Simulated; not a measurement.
# V4Si2O8, PBE +U: a self-consistent calculation at fixed positions

Program: an electronic-structure code (development build), plane waves with its own PAW datasets. The cell is a known structure type with other elements put in, at an estimated volume. It was generated, and needn't be a real material.

## Input

Lengths are in Å, energies in eV and positions fractional. Keys for the starting density, mixing and convergence are left out.

```yaml
crystal:
  lattice:
    - [0.0, 4.1569743, 4.1569743]
    - [4.1569743, 0.0, 4.1569743]
    - [4.1569743, 4.1569743, 0.0]
  atoms:
    - { symbol: V, position: [0.5, 0.5, 0.5], spin: 2.0 }
    - { symbol: V, position: [0.0, 0.5, 0.5], spin: 2.0 }
    - { symbol: V, position: [0.5, 0.5, 0.0], spin: 2.0 }
    - { symbol: V, position: [0.5, 0.0, 0.5], spin: 2.0 }
    - { symbol: Si, position: [0.125, 0.125, 0.125], spin: 0.0 }
    - { symbol: Si, position: [0.875, 0.875, 0.875], spin: 0.0 }
    - { symbol: O, position: [0.2409, 0.2409, 0.2409], spin: 0.0 }
    - { symbol: O, position: [0.2227, 0.7591, 0.7591], spin: 0.0 }
    - { symbol: O, position: [0.2409, 0.2409, 0.7773], spin: 0.0 }
    - { symbol: O, position: [0.7591, 0.2227, 0.7591], spin: 0.0 }
    - { symbol: O, position: [0.7773, 0.2409, 0.2409], spin: 0.0 }
    - { symbol: O, position: [0.7591, 0.7591, 0.7591], spin: 0.0 }
    - { symbol: O, position: [0.2409, 0.7773, 0.2409], spin: 0.0 }
    - { symbol: O, position: [0.7591, 0.7591, 0.2227], spin: 0.0 }
kpoints:
  mp_grid: { grid: [4, 4, 4], shift: [0.0, 0.0, 0.0] }
magnetization:
  spin_polarized: true
scf:
  occupations: { method: gaussian, width: 0.1667 }
hamiltonian:
  pseudopotentials: { kind: paw }
  xc: pbe
  hubbard:
    projectors: all-electron-ortho-atomic
    sites: [{ species: V, l: d, u_eff: 1.97 }]
basis:
  ecutwfc: 420
```

## Result

- Free energy: -17467.5651 eV per cell, -1247.6832 eV per atom (its zero depends on the PAW datasets)
- Energy extrapolated to zero smearing: -17467.5651 eV per cell
- Valence electrons: 108
- k-points at the start of the run: 36 (the crystal's symmetry wasn't imposed)
- Spin: collinear
- Total spin moment of the cell: about 0.0 μB

Electrons near each atom are the smooth valence density's integral over a sphere (radii in Å: V 1.40, Si 1.40, O 0.95). The spheres may overlap, only waves up to 11 Å⁻¹ are summed, and the values aren't ionic charges. The spin moments are the program's own, from other spheres that don't overlap.

| Atom | Electrons | Spin moment, μB |
|---|---|---|
| V 1 | 12.31 | -2.15 |
| V 2 | 12.31 | -2.15 |
| V 3 | 12.31 | 2.15 |
| V 4 | 12.31 | 2.15 |
| Si 5 | 6.54 | 0.00 |
| Si 6 | 6.54 | 0.00 |
| O 7 | 5.85 | 0.00 |
| O 8 | 5.85 | 0.00 |
| O 9 | 5.85 | 0.00 |
| O 10 | 5.85 | 0.00 |
| O 11 | 5.85 | 0.00 |
| O 12 | 5.85 | 0.00 |
| O 13 | 5.85 | 0.00 |
| O 14 | 5.85 | 0.00 |

Long-wave Fourier components of the smooth valence density, as its integral over the cell times exp(-iG·r), in electrons:

| h k l | d, Å | Re | Im |
|---|---|---|---|
| 0 0 1 | 4.800 | -14.4 | 0.00 |
| 0 1 0 | 4.800 | -14.4 | 0.00 |
| 1 0 0 | 4.800 | -14.4 | 0.00 |
| 1 1 1 | 4.800 | 14.4 | 0.00 |
| 0 1 -1 | 2.939 | 2.16 | 0.00 |
| 1 0 -1 | 2.939 | 2.18 | 0.00 |
| 1 1 2 | 2.939 | -2.18 | 0.00 |
| 1 2 1 | 2.939 | -2.18 | 0.00 |
| 1 -1 0 | 2.939 | 2.18 | 0.00 |
| 2 1 1 | 2.939 | -2.16 | 0.00 |
| 0 1 2 | 2.507 | -16.2 | 0.00 |
| 0 2 1 | 2.507 | -16.2 | 0.00 |
| 1 0 2 | 2.507 | -16.2 | 0.00 |
| 1 1 -1 | 2.507 | 16.2 | 0.00 |

This state isn't known to be the ground state.
